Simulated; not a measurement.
# Zn3Sc4, PBE: a self-consistent calculation at fixed positions

Program: an electronic-structure code (development build), plane waves with its own PAW datasets. The cell is a crystal's, with a point defect. It was generated, and needn't be a real material.

## Input

Lengths are in Å, energies in eV and positions fractional. Keys for the starting density, mixing and convergence are left out.

```yaml
crystal:
  lattice:
    - [6.504813, 3.327623, -0.087927]
    - [-0.005903, 6.667051, -0.277967]
    - [0.025528, -0.138983, 3.133045]
  atoms:
    - { symbol: Zn, position: [0.287899, 0.138408, 0.445306] }
    - { symbol: Zn, position: [0.226846, 0.607856, 0.511735] }
    - { symbol: Zn, position: [0.772513, 0.335262, 0.41624] }
    - { symbol: Sc, position: [0.99895, 0.994212, 0.910177] }
    - { symbol: Sc, position: [0.991709, 0.46604, 0.061379] }
    - { symbol: Sc, position: [0.517297, 0.268253, 0.036159] }
    - { symbol: Sc, position: [0.548946, 0.737412, 0.006057] }
kpoints:
  mp_grid: { grid: [3, 3, 6], shift: [0.0, 0.0, 0.5] }
magnetization:
  spin_polarized: false
scf:
  occupations: { method: fermi_dirac }
  lower_state_search: "off"
hamiltonian:
  pseudopotentials: { kind: paw }
  xc: pbe
basis:
  ecutwfc: 420
```

## Result

- Free energy: -18500.1062 eV per cell, -2642.8723 eV per atom (its zero depends on the PAW datasets)
- Energy extrapolated to zero smearing: -18499.9837 eV per cell
- Valence electrons: 80
- k-points at the start of the run: 27
- Spin: not polarised

Electrons near each atom are the smooth valence density's integral over a sphere (radii in Å: Zn 1.40, Sc 1.40). The spheres may overlap, only waves up to 11 Å⁻¹ are summed, and the values aren't ionic charges.

| Atom | Electrons |
|---|---|
| Zn 1 | 11.45 |
| Zn 2 | 11.43 |
| Zn 3 | 11.78 |
| Sc 4 | 9.62 |
| Sc 5 | 9.72 |
| Sc 6 | 9.72 |
| Sc 7 | 9.48 |

Long-wave Fourier components of the smooth valence density, as its integral over the cell times exp(-iG·r), in electrons:

| h k l | d, Å | Re | Im |
|---|---|---|---|
| 1 0 0 | 6.507 | 1.06 | -6.18 |
| 0 1 0 | 5.922 | -8.59 | -12.4 |
| 1 1 0 | 5.919 | 4.52 | -4.30 |
| 1 -1 0 | 3.634 | -7.10 | -4.39 |
| 2 1 0 | 3.632 | 15.0 | 9.40 |
| 1 2 0 | 3.324 | 1.15 | -2.33 |
| 2 0 0 | 3.254 | 0.72 | -0.53 |
| 0 0 1 | 3.124 | -0.06 | -7.39 |
| 0 2 0 | 2.961 | -3.99 | -5.61 |
| 2 2 0 | 2.959 | 3.14 | 14.9 |
| 0 1 -1 | 2.864 | 11.2 | 0.45 |
| 1 1 -1 | 2.845 | 0.94 | -5.34 |
| 1 0 1 | 2.834 | 1.06 | 13.8 |
| 1 0 -1 | 2.799 | -3.52 | 8.43 |

This state isn't known to be the ground state.
